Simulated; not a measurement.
# RbFeO3, revPBE0: a self-consistent calculation at fixed positions

Program: an electronic-structure code (development build), plane waves with its own PAW datasets. The cell is a known structure type with other elements put in, at an estimated volume. It was generated, and needn't be a real material.

## Input

Lengths are in Å, energies in eV and positions fractional. Keys for the starting density, mixing and convergence are left out.

```yaml
crystal:
  lattice:
    - [3.993012, 0.0, 0.0]
    - [0.0, 3.993012, 0.0]
    - [0.0, 0.0, 4.298269]
  atoms:
    - { symbol: Rb, position: [0.0, 0.0, 0.0] }
    - { symbol: Fe, position: [0.5, 0.5, 0.5251], spin: 4.0 }
    - { symbol: O, position: [0.5, 0.5, 0.9509] }
    - { symbol: O, position: [0.5, 0.0, 0.4742] }
    - { symbol: O, position: [0.0, 0.5, 0.4742] }
kpoints:
  mp_grid: { grid: [5, 5, 4], shift: [0, 0, 0] }
magnetization:
  spin_polarized: true
scf:
  occupations: { method: fermi_dirac, width: 0.0213 }
hamiltonian:
  pseudopotentials: { kind: paw }
  xc: revpbe0
basis:
  ecutwfc: 420
```

## Result

- Free energy: -9456.3012 eV per cell, -1891.2602 eV per atom (its zero depends on the PAW datasets)
- Energy extrapolated to zero smearing: -9456.3012 eV per cell
- Valence electrons: 43
- k-points at the start of the run: 18
- Spin: collinear
- Total spin moment of the cell: about 4.8 μB

Electrons near each atom are the smooth valence density's integral over a sphere (radii in Å: Rb 1.40, Fe 1.40, O 0.95). The spheres may overlap, only waves up to 11 Å⁻¹ are summed, and the values aren't ionic charges. The spin moments are the program's own, from other spheres that don't overlap.

| Atom | Electrons | Spin moment, μB |
|---|---|---|
| Rb 1 | 7.55 | 0.01 |
| Fe 2 | 15.82 | 3.46 |
| O 3 | 5.55 | -0.23 |
| O 4 | 5.53 | 0.56 |
| O 5 | 5.53 | 0.56 |

Long-wave Fourier components of the smooth valence density, as its integral over the cell times exp(-iG·r), in electrons:

| h k l | d, Å | Re | Im |
|---|---|---|---|
| 0 0 1 | 4.298 | -12.1 | 2.02 |
| 0 1 0 | 3.993 | -12.1 | 0.00 |
| 1 0 0 | 3.993 | -12.1 | 0.00 |
| 0 1 1 | 2.925 | 10.7 | -3.13 |
| 0 1 -1 | 2.925 | 10.7 | 3.13 |
| 1 0 1 | 2.925 | 10.7 | -3.13 |
| 1 0 -1 | 2.925 | 10.7 | 3.13 |
| 1 1 0 | 2.824 | 10.2 | 0.00 |
| 1 -1 0 | 2.824 | 10.2 | 0.00 |
| 1 1 1 | 2.360 | 4.01 | 3.85 |
| 1 1 -1 | 2.360 | 4.01 | -3.85 |
| 1 -1 1 | 2.360 | 4.01 | 3.85 |
| 1 -1 -1 | 2.360 | 4.01 | -3.85 |
| 0 0 2 | 2.149 | 19.6 | 1.26 |

This state isn't known to be the ground state. A hybrid can settle in a wrong state on a partly filled d or f shell, so these values are doubtful.
